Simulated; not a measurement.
# Er2Sb2, PBE: a self-consistent calculation at fixed positions

Program: an electronic-structure code (development build), plane waves with its own PAW datasets. The cell is strained, with displaced atoms. It was generated, and needn't be a real material.

## Input

Lengths are in Å, energies in eV and positions fractional. Keys for the starting density, mixing and convergence are left out.

```yaml
crystal:
  lattice:
    - [-6.438685, 3.090689, 3.262418]
    - [3.124823, 0.011697, 3.061681]
    - [3.167715, 3.01863, -0.031196]
  atoms:
    - { symbol: Er, position: [0.016102, 0.974216, 0.036902], spin: 3.0 }
    - { symbol: Er, position: [0.52048, 0.460348, 0.596835], spin: -3.0 }
    - { symbol: Sb, position: [0.259766, 0.729095, 0.761777] }
    - { symbol: Sb, position: [0.789485, 0.265711, 0.250257] }
kpoints:
  mp_grid: { grid: [3, 5, 5], shift: [0.5, 0.0, 0.5] }
magnetization:
  spin_polarized: true
scf:
  occupations: { method: gaussian, width: 0.1656 }
hamiltonian:
  pseudopotentials: { kind: paw }
  xc: pbe
basis:
  ecutwfc: 420
```

## Result

- Free energy: -37147.0274 eV per cell, -9286.7568 eV per atom (its zero depends on the PAW datasets)
- Energy extrapolated to zero smearing: -37146.9785 eV per cell
- Valence electrons: 74
- k-points at the start of the run: 38
- Spin: collinear
- Total spin moment of the cell: about 0.0 μB

Electrons near each atom are the smooth valence density's integral over a sphere (radii in Å: Er 1.40, Sb 1.40). The spheres may overlap, only waves up to 11 Å⁻¹ are summed, and the values aren't ionic charges. The spin moments are the program's own, from other spheres that don't overlap.

| Atom | Electrons | Spin moment, μB |
|---|---|---|
| Er 1 | 19.91 | 2.65 |
| Er 2 | 19.85 | -2.61 |
| Sb 3 | 13.27 | -0.01 |
| Sb 4 | 13.32 | -0.01 |

Long-wave Fourier components of the smooth valence density, as its integral over the cell times exp(-iG·r), in electrons:

| h k l | d, Å | Re | Im |
|---|---|---|---|
| 1 0 0 | 7.334 | 2.59 | 0.16 |
| 1 -1 -1 | 3.771 | 0.13 | -4.25 |
| 0 1 0 | 3.707 | -2.11 | -1.44 |
| 0 0 1 | 3.668 | 3.25 | 5.51 |
| 2 0 0 | 3.667 | 12.0 | -1.14 |
| 1 0 -1 | 3.601 | 9.88 | 11.9 |
| 0 1 1 | 3.558 | 10.5 | -6.30 |
| 1 -1 0 | 3.538 | 10.1 | -6.57 |
| 2 -1 -1 | 3.181 | 47.6 | -5.75 |
| 1 1 0 | 3.118 | 47.2 | 0.18 |
| 1 0 1 | 3.033 | 42.0 | -17.9 |
| 2 0 -1 | 2.922 | -2.86 | -3.46 |
| 2 -1 0 | 2.838 | -0.29 | 2.18 |
| 1 1 1 | 2.830 | -1.42 | 4.67 |

This state isn't known to be the ground state. An open f shell has many self-consistent states, and a run often ends in a higher one.
